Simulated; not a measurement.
# SnSrHf2S4, a composed functional: a self-consistent calculation at fixed positions

Program: an electronic-structure code (development build), plane waves with its own PAW datasets. The cell is a known structure type with other elements put in, then strained and with its atoms displaced. It was generated, and needn't be a real material.

## Input

Lengths are in Å, energies in eV and positions fractional. Keys for the starting density, mixing and convergence are left out.

```yaml
crystal:
  lattice:
    - [-3.602772, 3.481853, 4.26241]
    - [3.606238, -3.419259, 4.212684]
    - [3.650143, 3.466631, -4.209769]
  atoms:
    - { symbol: Sn, position: [0.986546, 0.994725, 0.994989] }
    - { symbol: Sr, position: [0.494358, 0.505445, 0.006684] }
    - { symbol: Hf, position: [0.249695, 0.743833, 0.498454] }
    - { symbol: Hf, position: [0.76572, 0.25632, 0.504884] }
    - { symbol: S, position: [0.02506, 0.033238, 0.404294] }
    - { symbol: S, position: [0.979947, 0.384058, 0.012942] }
    - { symbol: S, position: [0.624668, 0.623738, 0.592374] }
    - { symbol: S, position: [0.371316, 0.966824, 0.990558] }
kpoints:
  mp_grid: { grid: [2, 2, 2], shift: [0, 0, 0] }
magnetization:
  spin_polarized: false
scf:
  occupations: { method: fermi_dirac }
hamiltonian:
  pseudopotentials: { kind: paw }
  xc:
    exchange: pbe
    correlation: pbe
    exx: { coeff: 0.485, omega: 0.227 }
basis:
  ecutwfc: 420
```

## Result

The hybrid ran on the mesh above. Its free energy and density were then corrected to a 4×3×4 mesh, by adding the change that a PBE run showed between the two meshes.

- Free energy: -44643.4420 eV per cell, -5580.4303 eV per atom (its zero depends on the PAW datasets)
- Valence electrons: 100
- k-points at the start of the run: 8
- Spin: not polarised

Electrons near each atom are the smooth valence density's integral over a sphere (radii in Å: Sn 1.40, Sr 1.40, Hf 1.40, S 1.32). The spheres may overlap, only waves up to 11 Å⁻¹ are summed, and the values aren't ionic charges.

| Atom | Electrons |
|---|---|
| Sn 1 | 12.29 |
| Sr 2 | 7.90 |
| Hf 3 | 23.65 |
| Hf 4 | 23.62 |
| S 5 | 5.46 |
| S 6 | 5.44 |
| S 7 | 5.46 |
| S 8 | 5.40 |

Long-wave Fourier components of the smooth valence density, as its integral over the cell times exp(-iG·r), in electrons:

| h k l | d, Å | Re | Im |
|---|---|---|---|
| 0 1 0 | 5.513 | 4.68 | 0.82 |
| 1 0 -1 | 5.510 | 5.09 | 0.12 |
| 1 0 0 | 5.412 | 8.99 | 0.33 |
| 0 1 -1 | 5.334 | 7.67 | -0.26 |
| 0 0 1 | 5.052 | -24.3 | 0.33 |
| 1 -1 0 | 4.985 | -24.2 | 3.38 |
| 1 1 -1 | 4.237 | -33.5 | 2.86 |
| 1 -1 -1 | 3.628 | 41.6 | -0.81 |
| 1 -1 1 | 3.474 | 41.5 | -1.46 |
| 1 1 0 | 3.265 | 48.7 | -9.76 |
| 2 0 -1 | 3.245 | 48.5 | 7.54 |
| 1 1 -2 | 3.228 | 48.6 | -9.15 |
| 0 2 -1 | 3.212 | 48.8 | 9.53 |
| 0 1 1 | 3.029 | 4.20 | -3.69 |

This state isn't known to be the ground state.
